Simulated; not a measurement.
# Ag2F8Au2, a composed functional: a self-consistent calculation at fixed positions

Program: an electronic-structure code (development build), plane waves with its own PAW datasets. The cell is strained, with displaced atoms. It was generated, and needn't be a real material.

## Input

Lengths are in Å, energies in eV and positions fractional. Keys for the starting density, mixing and convergence are left out.

```yaml
crystal:
  lattice:
    - [-0.023452, 5.519314, -0.012087]
    - [5.690302, -0.023452, -0.16389]
    - [2.986485, 2.759219, -5.403284]
  atoms:
    - { symbol: Ag, position: [0.251078, 0.23195, 0.527806] }
    - { symbol: Ag, position: [0.760482, 0.735853, 0.504065] }
    - { symbol: F, position: [0.524571, 0.010672, 0.278446] }
    - { symbol: F, position: [0.030983, 0.215478, 0.23839] }
    - { symbol: F, position: [0.220157, 0.712537, 0.2228] }
    - { symbol: F, position: [0.679649, 0.537325, 0.248361] }
    - { symbol: F, position: [0.929029, 0.801094, 0.759932] }
    - { symbol: F, position: [0.428609, 0.950576, 0.76908] }
    - { symbol: F, position: [0.286816, 0.442602, 0.738403] }
    - { symbol: F, position: [0.784594, 0.310606, 0.759201] }
    - { symbol: Au, position: [0.491574, 0.008582, 0.989335] }
    - { symbol: Au, position: [0.020889, 0.503224, 0.968048] }
kpoints:
  mp_grid: { grid: [4, 4, 4], shift: [0.0, 0.0, 0.0] }
magnetization:
  spin_polarized: false
scf:
  occupations: { method: fermi_dirac }
  lower_state_search: "off"
hamiltonian:
  pseudopotentials: { kind: paw }
  xc: { exchange: slater, correlation: pbe }
basis:
  ecutwfc: 420
```

## Result

- Free energy: -46617.5051 eV per cell, -3884.7921 eV per atom (its zero depends on the PAW datasets)
- Energy extrapolated to zero smearing: -46617.5035 eV per cell
- Valence electrons: 132
- k-points at the start of the run: 36
- Spin: not polarised

Electrons near each atom are the smooth valence density's integral over a sphere (radii in Å: Ag 1.40, F 0.96, Au 1.40). The spheres may overlap, only waves up to 11 Å⁻¹ are summed, and the values aren't ionic charges.

| Atom | Electrons |
|---|---|
| Ag 1 | 17.83 |
| Ag 2 | 17.79 |
| F 3 | 6.59 |
| F 4 | 6.71 |
| F 5 | 6.77 |
| F 6 | 6.57 |
| F 7 | 6.69 |
| F 8 | 6.73 |
| F 9 | 6.72 |
| F 10 | 6.72 |
| Au 11 | 18.86 |
| Au 12 | 18.60 |

Long-wave Fourier components of the smooth valence density, as the integral over the cell of the density times exp(-iG·r), in electrons:

| h k l | d, Å | Re | Im |
|---|---|---|---|
| 0 0 1 | 5.309 | 0.32 | 7.47 |
| 0 1 1 | 5.135 | 3.21 | -1.70 |
| 1 0 1 | 4.906 | 2.44 | -0.07 |
| 0 1 0 | 4.895 | 0.15 | 0.39 |
| 1 0 0 | 4.888 | -0.86 | -3.53 |
| 1 -1 0 | 3.976 | -8.65 | -3.53 |
| 1 1 1 | 3.942 | -9.09 | -5.58 |
| 1 -1 -1 | 3.240 | -53.6 | 2.59 |
| 1 1 2 | 3.233 | -49.5 | -1.55 |
| 1 -1 1 | 3.128 | -47.0 | 3.79 |
| 1 1 0 | 3.102 | -49.2 | -3.30 |
| 0 1 2 | 3.085 | -1.73 | 0.68 |
| 1 0 2 | 2.986 | -5.26 | -1.23 |
| 1 0 -1 | 2.973 | -1.29 | -5.53 |

This state isn't known to be the ground state.
